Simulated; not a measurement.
# Eu4OEr2, PBE: a self-consistent calculation at fixed positions

Program: an electronic-structure code (development build), plane waves with its own PAW datasets. The cell is a known structure type with other elements put in, at an estimated volume. It was generated, and needn't be a real material.

## Input

Lengths are in Å, energies in eV and positions fractional. Keys for the starting density, mixing and convergence are left out.

```yaml
crystal:
  lattice:
    - [0.0, 4.75156886, 0.0]
    - [4.75156886, 0.0, 0.0]
    - [2.37578493, 2.37578493, -8.13533943]
  atoms:
    - { symbol: Eu, position: [0.5, 0.0, 0.0], spin: 7.0 }
    - { symbol: Eu, position: [0.0, 0.5, 0.0], spin: 7.0 }
    - { symbol: Eu, position: [0.1429, 0.1429, 0.7142], spin: 7.0 }
    - { symbol: Eu, position: [0.8571, 0.8571, 0.2858], spin: 7.0 }
    - { symbol: O, position: [0.0, 0.0, 0.0], spin: 0.0 }
    - { symbol: Er, position: [0.3467, 0.3467, 0.3066], spin: 3.0 }
    - { symbol: Er, position: [0.6533, 0.6533, 0.6934], spin: 3.0 }
kpoints:
  mp_grid: { grid: [4, 4, 3], shift: [0.0, 0.0, 0.5] }
magnetization:
  spin_polarized: true
scf:
  occupations: { method: gaussian, width: 0.1897 }
hamiltonian:
  pseudopotentials: { kind: paw }
  xc: pbe
basis:
  ecutwfc: 420
```

## Result

- Free energy: -59808.2493 eV per cell, -8544.0356 eV per atom (its zero depends on the PAW datasets)
- Energy extrapolated to zero smearing: -59808.0735 eV per cell
- Valence electrons: 118
- k-points at the start of the run: 26 (the crystal's symmetry wasn't imposed)
- Spin: collinear
- Total spin moment of the cell: about 34.6 μB

Electrons near each atom are the smooth valence density's integral over a sphere (radii in Å: Eu 1.40, O 0.95, Er 1.40). The spheres may overlap, only waves up to 11 Å⁻¹ are summed, and the values aren't ionic charges. The spin moments are the program's own, from other spheres that don't overlap.

| Atom | Electrons | Spin moment, μB |
|---|---|---|
| Eu 1 | 15.05 | 6.48 |
| Eu 2 | 15.05 | 6.48 |
| Eu 3 | 14.99 | 6.51 |
| Eu 4 | 14.99 | 6.51 |
| O 5 | 5.76 | -0.06 |
| Er 6 | 19.99 | 2.70 |
| Er 7 | 19.99 | 2.70 |

Long-wave Fourier components of the smooth valence density, as its integral over the cell times exp(-iG·r), in electrons:

| h k l | d, Å | Re | Im |
|---|---|---|---|
| 0 0 1 | 8.135 | 15.6 | 0.00 |
| 0 1 1 | 4.561 | 0.93 | 0.00 |
| 1 0 1 | 4.561 | 0.93 | 0.00 |
| 0 1 0 | 4.561 | 0.93 | 0.00 |
| 1 0 0 | 4.561 | 0.93 | 0.00 |
| 0 0 2 | 4.068 | -18.3 | 0.00 |
| 0 1 2 | 3.574 | 15.8 | 0.00 |
| 1 0 2 | 3.574 | 15.8 | 0.00 |
| 0 1 -1 | 3.574 | 15.8 | 0.00 |
| 1 0 -1 | 3.574 | 15.8 | 0.00 |
| 1 -1 0 | 3.360 | 35.5 | 0.00 |
| 1 1 1 | 3.360 | 35.5 | 0.00 |
| 1 1 2 | 3.105 | -29.9 | 0.00 |
| 1 -1 1 | 3.105 | -29.9 | 0.00 |

This state isn't known to be the ground state. An open f shell has many self-consistent states, and a run often ends in a higher one.
